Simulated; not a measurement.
# Rh6CaAs4, PBE: a self-consistent calculation at fixed positions

Program: an electronic-structure code (development build), plane waves with its own PAW datasets. The cell matches entry 1522255 of the Crystallography Open Database, at 1.028 times its volume per atom.

## Input

Lengths are in Å, energies in eV and positions fractional. Keys for the starting density, mixing and convergence are left out.

```yaml
crystal:
  lattice:
    - [7.266499, 0.0, 0.0]
    - [-3.633249, 6.292974, 0.0]
    - [0.0, 0.0, 3.789155]
  atoms:
    - { symbol: Rh, position: [0.535, 0.465, 0.0] }
    - { symbol: Rh, position: [0.93, 0.465, 0.0] }
    - { symbol: Rh, position: [0.535, 0.07, 0.0] }
    - { symbol: Ca, position: [0.0, 0.0, 0.0] }
    - { symbol: As, position: [0.812, 0.188, 0.5] }
    - { symbol: As, position: [0.376, 0.188, 0.5] }
    - { symbol: As, position: [0.812, 0.624, 0.5] }
    - { symbol: As, position: [0.3333, 0.6667, 0.0] }
    - { symbol: Rh, position: [0.2002, 0.7998, 0.5] }
    - { symbol: Rh, position: [0.5996, 0.7998, 0.5] }
    - { symbol: Rh, position: [0.2002, 0.4004, 0.5] }
kpoints:
  mp_grid: { grid: [3, 3, 5], shift: [0.0, 0.0, 0.0] }
magnetization:
  spin_polarized: false
scf:
  occupations: { method: gaussian, width: 0.0774 }
  lower_state_search: "off"
hamiltonian:
  pseudopotentials: { kind: paw }
  xc: pbe
basis:
  ecutwfc: 420
```

## Result

- Free energy: -59665.8111 eV per cell, -5424.1646 eV per atom (its zero depends on the PAW datasets)
- Energy extrapolated to zero smearing: -59665.8001 eV per cell
- Valence electrons: 172
- k-points at the start of the run: 12
- Spin: not polarised

Electrons near each atom are the smooth valence density's integral over a sphere (radii in Å: Rh 1.40, Ca 1.40, As 1.40). The spheres may overlap, only waves up to 11 Å⁻¹ are summed, and the values aren't ionic charges.

| Atom | Electrons |
|---|---|
| Rh 1 | 16.38 |
| Rh 2 | 16.38 |
| Rh 3 | 16.38 |
| Ca 4 | 8.54 |
| As 5 | 14.40 |
| As 6 | 14.40 |
| As 7 | 14.40 |
| As 8 | 14.60 |
| Rh 9 | 16.47 |
| Rh 10 | 16.46 |
| Rh 11 | 16.46 |

Long-wave Fourier components of the smooth valence density, as its integral over the cell times exp(-iG·r), in electrons:

| h k l | d, Å | Re | Im |
|---|---|---|---|
| 0 1 0 | 6.293 | -16.4 | 3.10 |
| 1 0 0 | 6.293 | -16.4 | -3.10 |
| 1 -1 0 | 6.293 | -16.4 | 3.10 |
| 0 0 1 | 3.789 | -16.2 | 0.00 |
| 1 1 0 | 3.633 | -6.46 | 0.00 |
| 1 -2 0 | 3.633 | -6.46 | 0.01 |
| 2 -1 0 | 3.633 | -6.46 | 0.01 |
| 0 1 1 | 3.246 | -9.58 | -3.68 |
| 0 1 -1 | 3.246 | -9.58 | -3.68 |
| 1 0 1 | 3.246 | -9.58 | 3.68 |
| 1 0 -1 | 3.246 | -9.58 | 3.68 |
| 1 -1 1 | 3.246 | -9.58 | -3.69 |
| 1 -1 -1 | 3.246 | -9.58 | -3.69 |
| 0 2 0 | 3.147 | -1.25 | -9.11 |

This state isn't known to be the ground state.
